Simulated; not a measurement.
# Bi2N3BrEr, a composed functional: a self-consistent calculation at fixed positions

Program: an electronic-structure code (development build), plane waves with its own PAW datasets. The cell is a crystal's, with a point defect. It was generated, and needn't be a real material.

## Input

Lengths are in Å, energies in eV and positions fractional. Keys for the starting density, mixing and convergence are left out.

```yaml
crystal:
  lattice:
    - [3.949332, -0.001998, -0.003574]
    - [-0.001998, 3.945635, -0.001295]
    - [-0.008466, -0.003066, 9.313939]
  atoms:
    - { symbol: Bi, position: [0.499581, 0.500682, 0.748415] }
    - { symbol: Bi, position: [0.50546, 0.483632, 0.273141] }
    - { symbol: "N", position: [0.507146, 0.994499, 0.846601] }
    - { symbol: "N", position: [0.018047, 0.501575, 0.836001] }
    - { symbol: "N", position: [0.519021, 0.968848, 0.153087] }
    - { symbol: Br, position: [0.988757, 0.983946, 0.484671] }
    - { symbol: Er, position: [0.010018, 0.993953, 0.993559] }
kpoints:
  mp_grid: { grid: [5, 5, 2], shift: [0.5, 0.5, 0.5] }
magnetization:
  spin_polarized: false
scf:
  occupations: { method: fermi_dirac }
  lower_state_search: "off"
hamiltonian:
  pseudopotentials: { kind: paw }
  xc: { exchange: pbe, correlation: lyp }
basis:
  ecutwfc: 420
```

## Result

- Free energy: -40773.3018 eV per cell, -5824.7574 eV per atom (its zero depends on the PAW datasets)
- Energy extrapolated to zero smearing: -40773.0589 eV per cell
- Valence electrons: 74
- k-points at the start of the run: 25
- Spin: not polarised

Electrons near each atom are the smooth valence density's integral over a sphere (radii in Å: Bi 1.40, N 1.02, Br 1.40, Er 1.40). The spheres may overlap, only waves up to 11 Å⁻¹ are summed, and the values aren't ionic charges.

| Atom | Electrons |
|---|---|
| Bi 1 | 13.03 |
| Bi 2 | 12.70 |
| N 3 | 4.81 |
| N 4 | 4.85 |
| N 5 | 4.72 |
| Br 6 | 6.04 |
| Er 7 | 20.02 |

Long-wave Fourier components of the smooth valence density, as its integral over the cell times exp(-iG·r), in electrons:

| h k l | d, Å | Re | Im |
|---|---|---|---|
| 0 0 1 | 9.314 | 20.2 | 4.58 |
| 0 0 2 | 4.657 | -3.92 | 9.24 |
| 1 0 0 | 3.949 | -2.86 | -0.22 |
| 0 1 0 | 3.946 | 5.44 | 1.08 |
| 1 0 -1 | 3.638 | 10.3 | -4.79 |
| 0 1 -1 | 3.634 | 16.8 | 4.15 |
| 1 0 1 | 3.634 | 12.3 | 2.38 |
| 0 1 1 | 3.632 | 15.8 | -2.31 |
| 0 0 3 | 3.105 | 5.10 | 0.39 |
| 1 0 -2 | 3.015 | 33.0 | -3.78 |
| 0 1 -2 | 3.011 | 31.4 | 4.67 |
| 0 1 2 | 3.009 | 32.6 | -2.07 |
| 1 0 2 | 3.009 | 34.0 | 1.83 |
| 1 -1 0 | 2.793 | 21.1 | -0.82 |

This state isn't known to be the ground state.
